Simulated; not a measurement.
# CuNa, PBE: a self-consistent calculation at fixed positions

Program: an electronic-structure code (development build), plane waves with its own PAW datasets. The cell is a known structure type with other elements put in, then strained and with its atoms displaced. It was generated, and needn't be a real material.

## Input

Lengths are in Å, energies in eV and positions fractional. Keys for the starting density, mixing and convergence are left out.

```yaml
crystal:
  lattice:
    - [3.243482, -3.7e-05, 0.005981]
    - [-3.7e-05, 3.255635, 0.003305]
    - [0.005981, 0.003305, 3.250597]
  atoms:
    - { symbol: Cu, position: [0.910413, 0.900812, 0.017321] }
    - { symbol: Na, position: [0.497388, 0.486187, 0.639061] }
kpoints:
  mp_grid: { grid: [6, 6, 6], shift: [0.0, 0.0, 0.0] }
magnetization:
  spin_polarized: false
scf:
  occupations: { method: fermi_dirac }
  lower_state_search: "off"
hamiltonian:
  pseudopotentials: { kind: paw }
  xc: pbe
basis:
  ecutwfc: 420
```

## Result

- Free energy: -8110.2164 eV per cell, -4055.1082 eV per atom (its zero depends on the PAW datasets)
- Energy extrapolated to zero smearing: -8110.2129 eV per cell
- Valence electrons: 28
- k-points at the start of the run: 112
- Spin: not polarised

Electrons near each atom are the smooth valence density's integral over a sphere (radii in Å: Cu 1.40, Na 1.40). The spheres may overlap, only waves up to 11 Å⁻¹ are summed, and the values aren't ionic charges.

| Atom | Electrons |
|---|---|
| Cu 1 | 18.25 |
| Na 2 | 8.63 |

Long-wave Fourier components of the smooth valence density, as its integral over the cell times exp(-iG·r), in electrons:

| h k l | d, Å | Re | Im |
|---|---|---|---|
| 0 1 0 | 3.256 | 5.42 | 8.23 |
| 0 0 1 | 3.251 | 10.6 | 3.63 |
| 1 0 0 | 3.244 | 5.90 | 7.94 |
| 0 1 1 | 2.303 | 15.1 | 2.09 |
| 1 0 1 | 2.300 | 15.1 | 1.14 |
| 0 1 -1 | 2.298 | 12.7 | 13.2 |
| 1 -1 0 | 2.298 | 18.4 | -1.17 |
| 1 1 0 | 2.298 | 10.5 | 12.3 |
| 1 0 -1 | 2.292 | 13.5 | 12.3 |
| 1 1 1 | 1.880 | 1.47 | 13.1 |
| 1 -1 1 | 1.877 | 7.71 | 2.28 |
| 1 -1 -1 | 1.875 | 7.29 | -3.12 |
| 1 1 -1 | 1.873 | 0.12 | 6.21 |
| 0 2 0 | 1.628 | 7.35 | 9.76 |

This state isn't known to be the ground state.
